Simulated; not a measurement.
# Au2Ag2Te8, a composed functional: a self-consistent calculation at fixed positions

Program: an electronic-structure code (development build), plane waves with its own PAW datasets. The cell matches entry 1509207 of the Crystallography Open Database, at 1.033 times its volume per atom.

## Input

Lengths are in Å, energies in eV and positions fractional. Keys for the starting density, mixing and convergence are left out.

```yaml
crystal:
  lattice:
    - [9.04630546, 0.0, 0.0]
    - [0.0, 4.52618501, 0.0]
    - [-12.15641517, 0.0, 8.40181431]
  atoms:
    - { symbol: Au, position: [0.0, 0.0, 0.0] }
    - { symbol: Au, position: [0.0, 0.0, 0.5] }
    - { symbol: Ag, position: [0.0, 0.5182, 0.25] }
    - { symbol: Ag, position: [0.0, 0.4818, 0.75] }
    - { symbol: Te, position: [0.2992, 0.0278, 0.0003] }
    - { symbol: Te, position: [0.7008, 0.0278, 0.4997] }
    - { symbol: Te, position: [0.7008, 0.9722, 0.9997] }
    - { symbol: Te, position: [0.2992, 0.9722, 0.5003] }
    - { symbol: Te, position: [0.2821, 0.4045, 0.2366] }
    - { symbol: Te, position: [0.7179, 0.4045, 0.2634] }
    - { symbol: Te, position: [0.7179, 0.5955, 0.7634] }
    - { symbol: Te, position: [0.2821, 0.5955, 0.7366] }
kpoints:
  mp_grid: { grid: [4, 4, 2], shift: [0.5, 0.5, 0.0] }
magnetization:
  spin_polarized: false
scf:
  occupations: { method: fermi_dirac }
  lower_state_search: "off"
hamiltonian:
  pseudopotentials: { kind: paw }
  xc: { exchange: rpw86, correlation: pbe }
basis:
  ecutwfc: 420
```

## Result

- Free energy: -97983.8006 eV per cell, -8165.3167 eV per atom (its zero depends on the PAW datasets)
- Energy extrapolated to zero smearing: -97983.7636 eV per cell
- Valence electrons: 204
- k-points at the start of the run: 8
- Spin: not polarised

Electrons near each atom are the smooth valence density's integral over a sphere (radii in Å: Au 1.40, Ag 1.40, Te 1.40). The spheres may overlap, only waves up to 11 Å⁻¹ are summed, and the values aren't ionic charges.

| Atom | Electrons |
|---|---|
| Au 1 | 17.88 |
| Au 2 | 17.88 |
| Ag 3 | 18.04 |
| Ag 4 | 18.04 |
| Te 5 | 14.04 |
| Te 6 | 14.04 |
| Te 7 | 14.04 |
| Te 8 | 14.04 |
| Te 9 | 14.06 |
| Te 10 | 14.06 |
| Te 11 | 14.06 |
| Te 12 | 14.06 |

Long-wave Fourier components of the smooth valence density, as its integral over the cell times exp(-iG·r), in electrons:

| h k l | d, Å | Re | Im |
|---|---|---|---|
| 1 0 -2 | 7.388 | 3.05 | 0.00 |
| 1 0 0 | 5.143 | 38.2 | 0.00 |
| 0 1 0 | 4.526 | 6.91 | 0.00 |
| 2 0 -2 | 4.242 | -0.18 | 0.00 |
| 0 0 2 | 4.201 | -0.60 | 0.00 |
| 1 1 -1 | 3.993 | -18.2 | 0.00 |
| 1 -1 -1 | 3.993 | 18.2 | 0.00 |
| 0 1 1 | 3.985 | -22.3 | 0.00 |
| 0 1 -1 | 3.985 | 22.3 | 0.00 |
| 1 1 -2 | 3.860 | 30.3 | 0.00 |
| 1 -1 -2 | 3.860 | 30.3 | 0.00 |
| 2 0 -4 | 3.694 | -12.2 | 0.00 |
| 1 1 0 | 3.398 | -6.93 | 0.00 |
| 1 -1 0 | 3.398 | -6.93 | 0.00 |

This state isn't known to be the ground state.
